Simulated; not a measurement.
# Zn4S4, r2SCAN: a self-consistent calculation at fixed positions

Program: an electronic-structure code (development build), plane waves with its own PAW datasets. The cell is strained, with displaced atoms. It was generated, and needn't be a real material.

## Input

Lengths are in Å, energies in eV and positions fractional. Keys for the starting density, mixing and convergence are left out.

```yaml
crystal:
  lattice:
    - [5.912668, 3.392102, -0.031953]
    - [-1.910535, 3.287565, 0.0929]
    - [1.898712, 3.456623, 6.380474]
  atoms:
    - { symbol: Zn, position: [0.161067, 0.482402, 0.982014] }
    - { symbol: Zn, position: [0.695019, 0.005753, 0.994047] }
    - { symbol: Zn, position: [0.08993, 0.799924, 0.475249] }
    - { symbol: Zn, position: [0.577532, 0.276942, 0.516933] }
    - { symbol: S, position: [0.479341, 0.817474, 0.378091] }
    - { symbol: S, position: [0.989583, 0.304258, 0.354243] }
    - { symbol: S, position: [0.424072, 0.109537, 0.879226] }
    - { symbol: S, position: [0.918258, 0.593619, 0.826062] }
kpoints:
  mp_grid: { grid: [3, 5, 3], shift: [0.5, 0.0, 0.5] }
magnetization:
  spin_polarized: false
scf:
  occupations: { method: fermi_dirac }
  lower_state_search: "off"
hamiltonian:
  pseudopotentials: { kind: paw }
  xc: r2scan
basis:
  ecutwfc: 500
```

## Result

- Free energy: -16932.9001 eV per cell, -2116.6125 eV per atom (its zero depends on the PAW datasets)
- Energy extrapolated to zero smearing: -16932.9001 eV per cell
- Valence electrons: 72
- k-points at the start of the run: 23
- Spin: not polarised

Electrons near each atom are the smooth valence density's integral over a sphere (radii in Å: Zn 1.40, S 1.32). The spheres may overlap, only waves up to 11 Å⁻¹ are summed, and the values aren't ionic charges.

| Atom | Electrons |
|---|---|
| Zn 1 | 11.25 |
| Zn 2 | 11.27 |
| Zn 3 | 11.56 |
| Zn 4 | 11.32 |
| S 5 | 5.42 |
| S 6 | 5.50 |
| S 7 | 5.43 |
| S 8 | 5.48 |

Long-wave Fourier components of the smooth valence density, as its integral over the cell times exp(-iG·r), in electrons:

| h k l | d, Å | Re | Im |
|---|---|---|---|
| 0 0 1 | 6.344 | -0.64 | 1.53 |
| 1 0 0 | 6.028 | 1.53 | 0.09 |
| 1 0 1 | 5.982 | 0.24 | -0.20 |
| 0 1 1 | 3.689 | 0.97 | -4.10 |
| 1 0 -1 | 3.609 | 2.85 | 2.72 |
| 0 1 0 | 3.592 | 1.37 | -2.08 |
| 1 0 2 | 3.579 | 2.11 | 3.65 |
| 2 0 1 | 3.408 | -24.3 | 1.33 |
| 1 -1 0 | 3.326 | -17.6 | -0.89 |
| 1 1 1 | 3.311 | -28.7 | 2.54 |
| 0 0 2 | 3.172 | 31.5 | 14.5 |
| 2 0 0 | 3.014 | 6.34 | -22.0 |
| 1 -1 -1 | 3.004 | -7.54 | 25.8 |
| 2 0 2 | 2.991 | -5.37 | -21.4 |

This state isn't known to be the ground state.
